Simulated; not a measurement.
# ClBi2O3Ce, PBE: a self-consistent calculation at fixed positions

Program: an electronic-structure code (development build), plane waves with its own PAW datasets. The cell is a crystal's, with a point defect. It was generated, and needn't be a real material.

## Input

Lengths are in Å, energies in eV and positions fractional. Keys for the starting density, mixing and convergence are left out.

```yaml
crystal:
  lattice:
    - [3.793129, 0.037621, -0.089261]
    - [0.037621, 3.807211, -0.032291]
    - [-0.206551, -0.074722, 8.968313]
  atoms:
    - { symbol: Cl, position: [0.003836, 0.003105, 0.498125] }
    - { symbol: Bi, position: [0.475293, 0.485968, 0.716909] }
    - { symbol: Bi, position: [0.496463, 0.499759, 0.276416] }
    - { symbol: O, position: [0.49018, 0.008552, 0.850612] }
    - { symbol: O, position: [0.008441, 0.506176, 0.84996] }
    - { symbol: O, position: [0.484533, 0.977696, 0.155651] }
    - { symbol: Ce, position: [0.019587, 0.002266, 0.996055] }
kpoints:
  mp_grid: { grid: [5, 5, 2], shift: [0.5, 0.5, 0.0] }
magnetization:
  spin_polarized: false
scf:
  occupations: { method: fermi_dirac }
  lower_state_search: "off"
hamiltonian:
  pseudopotentials: { kind: paw }
  xc: pbe
total_charge: 2
basis:
  ecutwfc: 420
```

## Result

- Free energy: -34176.9165 eV per cell, -4882.4166 eV per atom (its zero depends on the PAW datasets)
- Energy extrapolated to zero smearing: -34176.8796 eV per cell
- Valence electrons: 65
- k-points at the start of the run: 26
- Spin: not polarised

Electrons near each atom are the smooth valence density's integral over a sphere (radii in Å: Cl 1.28, Bi 1.40, O 0.95, Ce 1.40). The spheres may overlap, only waves up to 11 Å⁻¹ are summed, and the values aren't ionic charges.

| Atom | Electrons |
|---|---|
| Cl 1 | 6.02 |
| Bi 2 | 12.55 |
| Bi 3 | 12.51 |
| O 4 | 5.68 |
| O 5 | 5.68 |
| O 6 | 5.68 |
| Ce 7 | 9.33 |

Long-wave Fourier components of the smooth valence density, as its integral over the cell times exp(-iG·r), in electrons:

| h k l | d, Å | Re | Im |
|---|---|---|---|
| 0 0 1 | 8.960 | 8.99 | 4.71 |
| 0 0 2 | 4.480 | -12.6 | 4.97 |
| 0 1 0 | 3.806 | -3.20 | -0.41 |
| 1 0 0 | 3.789 | -13.2 | -3.65 |
| 1 0 -1 | 3.550 | 0.86 | -5.19 |
| 0 1 -1 | 3.524 | 6.31 | 4.34 |
| 0 1 1 | 3.483 | 8.97 | -3.29 |
| 1 0 1 | 3.434 | 3.16 | 3.33 |
| 0 0 3 | 2.987 | -3.59 | 2.80 |
| 1 0 -2 | 2.962 | 24.0 | -4.13 |
| 0 1 -2 | 2.924 | 19.9 | 3.45 |
| 0 1 2 | 2.878 | 20.3 | -2.85 |
| 1 0 2 | 2.829 | 22.1 | 5.78 |
| 1 1 0 | 2.712 | 7.95 | 0.57 |

This state isn't known to be the ground state.
